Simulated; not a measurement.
# NiTe2, PBE: a self-consistent calculation at fixed positions

Program: an electronic-structure code (development build), plane waves with its own PAW datasets. The cell matches entry 9009113 of the Crystallography Open Database, at 1.044 times its volume per atom.

## Input

Lengths are in Å, energies in eV and positions fractional. Keys for the starting density, mixing and convergence are left out.

```yaml
crystal:
  lattice:
    - [1.95866, 3.392495, 0.0]
    - [-1.95866, 3.392495, 0.0]
    - [0.0, 0.0, 5.374268]
  atoms:
    - { symbol: Ni, position: [0.0, 0.0, 0.0] }
    - { symbol: Te, position: [0.33333, 0.33334, 0.25] }
    - { symbol: Te, position: [0.66667, 0.66666, 0.75] }
kpoints:
  mp_grid: { grid: [5, 5, 4], shift: [0.0, 0.0, 0.0] }
magnetization:
  spin_polarized: false
scf:
  occupations: { method: methfessel_paxton, width: 0.0217 }
  lower_state_search: "off"
hamiltonian:
  pseudopotentials: { kind: paw }
  xc: pbe
basis:
  ecutwfc: 420
```

## Result

- Free energy: -19800.2489 eV per cell, -6600.0830 eV per atom (its zero depends on the PAW datasets)
- Energy extrapolated to zero smearing: -19800.2489 eV per cell
- Valence electrons: 50
- k-points at the start of the run: 17
- Spin: not polarised

Electrons near each atom are the smooth valence density's integral over a sphere (radii in Å: Ni 1.38, Te 1.40). The spheres may overlap, only waves up to 11 Å⁻¹ are summed, and the values aren't ionic charges.

| Atom | Electrons |
|---|---|
| Ni 1 | 17.69 |
| Te 2 | 14.07 |
| Te 3 | 14.07 |

Long-wave Fourier components of the smooth valence density, as its integral over the cell times exp(-iG·r), in electrons:

| h k l | d, Å | Re | Im |
|---|---|---|---|
| 0 0 1 | 5.374 | 16.3 | 0.00 |
| 0 1 0 | 3.393 | 4.07 | 0.00 |
| 1 1 0 | 3.393 | 4.07 | 0.00 |
| 1 0 0 | 3.393 | 4.07 | 0.00 |
| 0 1 1 | 2.869 | -2.27 | 0.00 |
| 0 1 -1 | 2.869 | 28.8 | 0.00 |
| 1 1 1 | 2.869 | 28.8 | 0.00 |
| 1 1 -1 | 2.869 | -2.27 | 0.00 |
| 1 0 1 | 2.869 | -2.27 | 0.00 |
| 1 0 -1 | 2.869 | 28.8 | 0.00 |
| 0 0 2 | 2.687 | -4.06 | 0.00 |
| 0 1 2 | 2.106 | 17.3 | 0.00 |
| 0 1 -2 | 2.106 | 17.3 | 0.00 |
| 1 1 2 | 2.106 | 17.3 | 0.00 |

This state isn't known to be the ground state.
